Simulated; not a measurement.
# Sn2Mg2Ba, a composed functional: a self-consistent calculation at fixed positions

Program: an electronic-structure code (development build), plane waves with its own PAW datasets. The cell is a known structure type with other elements put in, then strained and with its atoms displaced. It was generated, and needn't be a real material.

## Input

Lengths are in Å, energies in eV and positions fractional. Keys for the starting density, mixing and convergence are left out.

```yaml
crystal:
  lattice:
    - [2.282733, 4.015643, -0.01256]
    - [-2.309431, 4.031057, -0.004319]
    - [-0.013938, -0.016482, 7.797684]
  atoms:
    - { symbol: Sn, position: [0.377857, 0.253877, 0.267726] }
    - { symbol: Sn, position: [0.637304, 0.682681, 0.732375] }
    - { symbol: Mg, position: [0.351315, 0.293157, 0.637631] }
    - { symbol: Mg, position: [0.676835, 0.658742, 0.369219] }
    - { symbol: Ba, position: [0.053483, 0.942442, 0.00503] }
kpoints:
  mp_grid: { grid: [5, 5, 3], shift: [0.5, 0.5, 0.5] }
magnetization:
  spin_polarized: false
scf:
  occupations: { method: fermi_dirac }
  lower_state_search: "off"
hamiltonian:
  pseudopotentials: { kind: paw }
  xc: { exchange: r2scan, correlation: pbe }
basis:
  ecutwfc: 500
```

## Result

- Free energy: -21893.9946 eV per cell, -4378.7989 eV per atom (its zero depends on the PAW datasets)
- Energy extrapolated to zero smearing: -21893.9313 eV per cell
- Valence electrons: 58
- k-points at the start of the run: 38
- Spin: not polarised

Electrons near each atom are the smooth valence density's integral over a sphere (radii in Å: Sn 1.40, Mg 1.40, Ba 1.40). The spheres may overlap, only waves up to 11 Å⁻¹ are summed, and the values aren't ionic charges.

| Atom | Electrons |
|---|---|
| Sn 1 | 12.43 |
| Sn 2 | 12.43 |
| Mg 3 | 9.00 |
| Mg 4 | 9.02 |
| Ba 5 | 7.43 |

Long-wave Fourier components of the smooth valence density, as its integral over the cell times exp(-iG·r), in electrons:

| h k l | d, Å | Re | Im |
|---|---|---|---|
| 0 0 1 | 7.798 | -6.95 | 0.01 |
| 1 1 0 | 4.023 | -14.9 | -2.14 |
| 0 1 0 | 4.000 | -5.90 | -0.01 |
| 1 0 0 | 3.977 | -17.2 | -0.31 |
| 0 0 2 | 3.899 | -16.3 | -0.23 |
| 1 1 -1 | 3.582 | 5.30 | -0.66 |
| 1 1 1 | 3.569 | 17.3 | 2.36 |
| 0 1 1 | 3.560 | 1.23 | -0.19 |
| 0 1 -1 | 3.557 | 16.2 | 4.33 |
| 1 0 -1 | 3.550 | 14.8 | -1.73 |
| 1 0 1 | 3.535 | 6.85 | -2.64 |
| 1 1 -2 | 2.806 | 3.72 | 0.88 |
| 1 1 2 | 2.794 | 20.6 | 0.96 |
| 0 1 2 | 2.793 | -2.41 | 0.90 |

This state isn't known to be the ground state.
